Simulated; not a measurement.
# In8Sr4As8, r2SCAN: a self-consistent calculation at fixed positions

Program: an electronic-structure code (development build), plane waves with its own PAW datasets. The cell is strained, with displaced atoms. It was generated, and needn't be a real material.

## Input

Lengths are in Å, energies in eV and positions fractional. Keys for the starting density, mixing and convergence are left out.

```yaml
crystal:
  lattice:
    - [6.29934, 3.641289, -0.021405]
    - [-2.139827, 3.710653, -0.017212]
    - [-0.008992, -0.090438, 18.136488]
  atoms:
    - { symbol: In, position: [0.158249, 0.54781, 0.180484] }
    - { symbol: In, position: [0.656615, 0.991739, 0.173246] }
    - { symbol: In, position: [0.342135, 0.983197, 0.668353] }
    - { symbol: In, position: [0.825564, 0.528206, 0.676775] }
    - { symbol: In, position: [0.167005, 0.525277, 0.330113] }
    - { symbol: In, position: [0.680378, 0.970453, 0.322866] }
    - { symbol: In, position: [0.339356, 0.974735, 0.821674] }
    - { symbol: In, position: [0.857771, 0.489838, 0.82484] }
    - { symbol: Sr, position: [0.993665, 0.998129, 0.997701] }
    - { symbol: Sr, position: [0.508777, 0.511528, 0.992452] }
    - { symbol: Sr, position: [0.013064, 0.987551, 0.501702] }
    - { symbol: Sr, position: [0.489607, 0.490285, 0.498535] }
    - { symbol: As, position: [0.177993, 0.455678, 0.616349] }
    - { symbol: As, position: [0.655686, 0.993893, 0.617112] }
    - { symbol: As, position: [0.338837, 0.976368, 0.115083] }
    - { symbol: As, position: [0.833545, 0.51208, 0.116099] }
    - { symbol: As, position: [0.179126, 0.505911, 0.893882] }
    - { symbol: As, position: [0.67877, 0.029674, 0.885898] }
    - { symbol: As, position: [0.325188, 0.944951, 0.396417] }
    - { symbol: As, position: [0.856749, 0.496222, 0.391815] }
kpoints:
  mp_grid: { grid: [3, 4, 1], shift: [0.5, 0.0, 0.5] }
magnetization:
  spin_polarized: false
scf:
  occupations: { method: fermi_dirac }
  lower_state_search: "off"
hamiltonian:
  pseudopotentials: { kind: paw }
  xc: r2scan
basis:
  ecutwfc: 500
```

## Result

- Free energy: -98046.0377 eV per cell, -4902.3019 eV per atom (its zero depends on the PAW datasets)
- Energy extrapolated to zero smearing: -98046.0371 eV per cell
- Valence electrons: 264
- k-points at the start of the run: 7
- Spin: not polarised

Electrons near each atom are the smooth valence density's integral over a sphere (radii in Å: In 1.40, Sr 1.40, As 1.40). The spheres may overlap, only waves up to 11 Å⁻¹ are summed, and the values aren't ionic charges.

| Atom | Electrons |
|---|---|
| In 1 | 11.49 |
| In 2 | 11.53 |
| In 3 | 11.61 |
| In 4 | 11.47 |
| In 5 | 11.59 |
| In 6 | 11.40 |
| In 7 | 11.44 |
| In 8 | 11.50 |
| Sr 9 | 8.03 |
| Sr 10 | 8.03 |
| Sr 11 | 8.04 |
| Sr 12 | 8.04 |
| As 13 | 14.21 |
| As 14 | 14.26 |
| As 15 | 14.20 |
| As 16 | 14.19 |
| As 17 | 14.21 |
| As 18 | 14.20 |
| As 19 | 14.26 |
| As 20 | 14.21 |

Long-wave Fourier components of the smooth valence density, as the integral over the cell of the density times exp(-iG·r), in electrons:

| h k l | d, Å | Re | Im |
|---|---|---|---|
| 0 0 1 | 18.136 | -1.44 | 1.29 |
| 0 0 2 | 9.068 | -2.66 | -0.03 |
| 1 0 0 | 7.276 | 1.00 | -2.52 |
| 1 0 -1 | 6.766 | -0.17 | 7.79 |
| 1 0 1 | 6.739 | -0.14 | 1.01 |
| 0 0 3 | 6.045 | -1.12 | 0.52 |
| 1 0 -2 | 5.691 | -1.47 | -10.3 |
| 1 0 2 | 5.659 | 0.83 | 3.15 |
| 1 0 -3 | 4.663 | -0.28 | 3.47 |
| 1 0 3 | 4.636 | 1.12 | -1.97 |
| 0 0 4 | 4.534 | -91.2 | 11.0 |
| 0 1 0 | 4.283 | -0.19 | 12.8 |
| 0 1 -1 | 4.176 | -10.1 | -1.69 |
| 0 1 1 | 4.161 | 9.60 | 0.21 |

This state isn't known to be the ground state.
